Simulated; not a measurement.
# I2N2Ca4, r2SCAN: a self-consistent calculation at fixed positions

Program: an electronic-structure code (development build), plane waves with its own PAW datasets. The cell is a slab in vacuum. It was generated, and needn't be a real material.

## Input

Lengths are in Å, energies in eV and positions fractional. Keys for the starting density, mixing and convergence are left out.

```yaml
crystal:
  lattice:
    - [3.847872, 0.0, 0.0]
    - [-0.220979, 22.865483, 0.0]
    - [0.0, 0.0, 19.41156238]
  atoms:
    - { symbol: I, position: [0.538349, 0.739589, 0.52521466] }
    - { symbol: I, position: [0.030954, 0.238643, 0.56211665] }
    - { symbol: "N", position: [0.12929, 0.992424, 0.43788335] }
    - { symbol: "N", position: [0.025447, 0.496862, 0.44738519] }
    - { symbol: Ca, position: [0.587152, 0.087272, 0.51203601] }
    - { symbol: Ca, position: [0.109152, 0.591787, 0.55534336] }
    - { symbol: Ca, position: [0.535799, 0.414122, 0.49728628] }
    - { symbol: Ca, position: [0.046222, 0.911858, 0.55162968] }
kpoints:
  mp_grid: { grid: [5, 1, 1], shift: [0.5, 0.0, 0.0] }
magnetization:
  spin_polarized: false
scf:
  occupations: { method: fermi_dirac }
  lower_state_search: "off"
hamiltonian:
  pseudopotentials: { kind: paw }
  xc: r2scan
efield:
  axis: 3
  dipole_correction: true
basis:
  ecutwfc: 500
```

## Result

- Free energy: -23104.4577 eV per cell, -2888.0572 eV per atom (its zero depends on the PAW datasets)
- Energy extrapolated to zero smearing: -23104.3458 eV per cell
- Valence electrons: 84
- k-points at the start of the run: 3
- Spin: not polarised

Electrons near each atom are the smooth valence density's integral over a sphere (radii in Å: I 1.40, N 1.02, Ca 1.40). The spheres may overlap, only waves up to 11 Å⁻¹ are summed, and the values aren't ionic charges.

| Atom | Electrons |
|---|---|
| I 1 | 15.04 |
| I 2 | 15.05 |
| N 3 | 4.20 |
| N 4 | 4.26 |
| Ca 5 | 8.16 |
| Ca 6 | 8.18 |
| Ca 7 | 8.21 |
| Ca 8 | 8.21 |

Long-wave Fourier components of the smooth valence density, as the integral over the cell of the density times exp(-iG·r), in electrons:

| h k l | d, Å | Re | Im |
|---|---|---|---|
| 0 1 0 | 22.866 | 0.18 | 0.56 |
| 0 0 1 | 19.412 | -79.3 | 12.3 |
| 0 1 1 | 14.798 | 0.82 | -0.42 |
| 0 1 -1 | 14.798 | -0.84 | -1.64 |
| 0 2 0 | 11.433 | -5.99 | -4.11 |
| 0 2 1 | 9.851 | 8.02 | -5.85 |
| 0 2 -1 | 9.851 | 3.16 | 13.4 |
| 0 0 2 | 9.706 | 66.5 | -22.1 |
| 0 1 2 | 8.934 | -1.53 | 1.01 |
| 0 1 -2 | 8.934 | 0.65 | 3.51 |
| 0 3 0 | 7.622 | -0.01 | 0.38 |
| 0 2 2 | 7.399 | -8.91 | 14.4 |
| 0 2 -2 | 7.399 | -0.08 | -20.3 |
| 0 3 1 | 7.095 | -8.26 | 0.68 |

This state isn't known to be the ground state.
